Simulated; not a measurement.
# TiPd, HSE06: a self-consistent calculation at fixed positions

Program: an electronic-structure code (development build), plane waves with its own PAW datasets. The cell is a crystal's, with a point defect. It was generated, and needn't be a real material.

## Input

Lengths are in Å, energies in eV and positions fractional. Keys for the starting density, mixing and convergence are left out.

```yaml
crystal:
  lattice:
    - [2.981133, 0.017156, 0.009655]
    - [0.017156, 3.106257, -0.057324]
    - [0.009655, -0.057324, 3.079664]
  atoms:
    - { symbol: Ti, position: [0.054997, 0.07705, 0.054973], spin: 1.0 }
    - { symbol: Pd, position: [0.541158, 0.489889, 0.474177], spin: 1.0 }
kpoints:
  mp_grid: { grid: [6, 6, 6], shift: [0, 0, 0] }
magnetization:
  spin_polarized: true
scf:
  occupations: { method: cold, width: 0.048 }
hamiltonian:
  pseudopotentials: { kind: paw }
  xc: hse06
basis:
  ecutwfc: 420
```

## Result

- Free energy: -9474.7282 eV per cell, -4737.3641 eV per atom (its zero depends on the PAW datasets)
- Energy extrapolated to zero smearing: -9474.7283 eV per cell
- Valence electrons: 30
- k-points at the start of the run: 112
- Spin: collinear
- Total spin moment of the cell: about 1.1 μB

Electrons near each atom are the smooth valence density's integral over a sphere (radii in Å: Ti 1.40, Pd 1.40). The spheres may overlap, only waves up to 11 Å⁻¹ are summed, and the values aren't ionic charges. The spin moments are the program's own, from other spheres that don't overlap.

| Atom | Electrons | Spin moment, μB |
|---|---|---|
| Ti 1 | 11.28 | 0.68 |
| Pd 2 | 17.81 | 0.07 |

Long-wave Fourier components of the smooth valence density, as the integral over the cell of the density times exp(-iG·r), in electrons:

| h k l | d, Å | Re | Im |
|---|---|---|---|
| 0 1 0 | 3.104 | -5.38 | -4.28 |
| 0 0 1 | 3.078 | -4.79 | -4.48 |
| 1 0 0 | 2.981 | -4.44 | 0.52 |
| 0 1 -1 | 2.228 | 13.9 | -1.59 |
| 1 1 0 | 2.163 | 11.6 | -5.46 |
| 1 0 1 | 2.148 | 12.1 | -4.11 |
| 0 1 1 | 2.146 | 11.4 | -1.97 |
| 1 -1 0 | 2.138 | 12.8 | -1.85 |
| 1 0 -1 | 2.134 | 12.6 | -3.31 |
| 1 1 -1 | 1.787 | -2.06 | 0.22 |
| 1 -1 1 | 1.782 | -1.97 | 0.12 |
| 1 1 1 | 1.752 | -4.27 | -3.51 |
| 1 -1 -1 | 1.732 | -1.56 | 4.47 |
| 0 2 0 | 1.552 | 6.32 | -2.03 |

This state isn't known to be the ground state.
